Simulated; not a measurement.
# Zn4Pd2O8, r2SCAN: a self-consistent calculation at fixed positions

Program: an electronic-structure code (development build), plane waves with its own PAW datasets. The cell is strained, with displaced atoms. It was generated, and needn't be a real material.

## Input

Lengths are in Å, energies in eV and positions fractional. Keys for the starting density, mixing and convergence are left out.

```yaml
crystal:
  lattice:
    - [0.026104, 4.182404, 4.193056]
    - [4.178517, 0.007875, 4.211285]
    - [4.214895, 4.23701, -0.028503]
  atoms:
    - { symbol: Zn, position: [0.494936, 0.526666, 0.505051] }
    - { symbol: Zn, position: [0.981166, 0.543338, 0.465048] }
    - { symbol: Zn, position: [0.467657, 0.521449, 0.018862] }
    - { symbol: Zn, position: [0.535943, 0.004778, 0.498648] }
    - { symbol: Pd, position: [0.902617, 0.875415, 0.851069] }
    - { symbol: Pd, position: [0.120072, 0.129982, 0.110659] }
    - { symbol: O, position: [0.251912, 0.226802, 0.255007] }
    - { symbol: O, position: [0.239331, 0.7524, 0.716211] }
    - { symbol: O, position: [0.288784, 0.223818, 0.744113] }
    - { symbol: O, position: [0.755339, 0.23989, 0.746679] }
    - { symbol: O, position: [0.734087, 0.237649, 0.259943] }
    - { symbol: O, position: [0.769488, 0.730702, 0.755502] }
    - { symbol: O, position: [0.224552, 0.768288, 0.280869] }
    - { symbol: O, position: [0.732352, 0.75449, 0.248396] }
kpoints:
  mp_grid: { grid: [4, 4, 4], shift: [0.0, 0.5, 0.5] }
magnetization:
  spin_polarized: false
scf:
  occupations: { method: fermi_dirac, width: 0.0804 }
  lower_state_search: "off"
hamiltonian:
  pseudopotentials: { kind: paw }
  xc: r2scan
basis:
  ecutwfc: 500
```

## Result

- Free energy: -31808.0612 eV per cell, -2272.0044 eV per atom (its zero depends on the PAW datasets)
- Energy extrapolated to zero smearing: -31808.0043 eV per cell
- Valence electrons: 132
- k-points at the start of the run: 32
- Spin: not polarised

Electrons near each atom are the smooth valence density's integral over a sphere (radii in Å: Zn 1.40, Pd 1.40, O 0.95). The spheres may overlap, only waves up to 11 Å⁻¹ are summed, and the values aren't ionic charges.

| Atom | Electrons |
|---|---|
| Zn 1 | 11.97 |
| Zn 2 | 11.68 |
| Zn 3 | 11.29 |
| Zn 4 | 12.01 |
| Pd 5 | 19.01 |
| Pd 6 | 18.57 |
| O 7 | 5.70 |
| O 8 | 5.98 |
| O 9 | 5.74 |
| O 10 | 5.74 |
| O 11 | 5.78 |
| O 12 | 5.78 |
| O 13 | 5.82 |
| O 14 | 5.75 |

Long-wave Fourier components of the smooth valence density, as its integral over the cell times exp(-iG·r), in electrons:

| h k l | d, Å | Re | Im |
|---|---|---|---|
| 0 0 1 | 4.898 | -2.83 | -0.86 |
| 1 1 1 | 4.854 | -2.89 | -1.41 |
| 0 1 0 | 4.841 | 3.54 | 5.13 |
| 1 0 0 | 4.814 | 2.47 | -0.28 |
| 1 1 0 | 4.216 | 2.65 | 3.92 |
| 1 0 1 | 4.205 | 2.06 | -3.54 |
| 0 1 1 | 4.183 | -1.30 | -2.28 |
| 0 1 -1 | 2.994 | 21.1 | -7.64 |
| 1 1 2 | 2.988 | -21.2 | -7.56 |
| 1 0 -1 | 2.973 | 22.1 | -5.82 |
| 1 2 1 | 2.966 | -23.0 | -4.07 |
| 2 1 1 | 2.961 | -21.5 | 6.15 |
| 1 -1 0 | 2.944 | 22.0 | -2.53 |
| 1 0 2 | 2.554 | -29.9 | 3.30 |

This state isn't known to be the ground state.
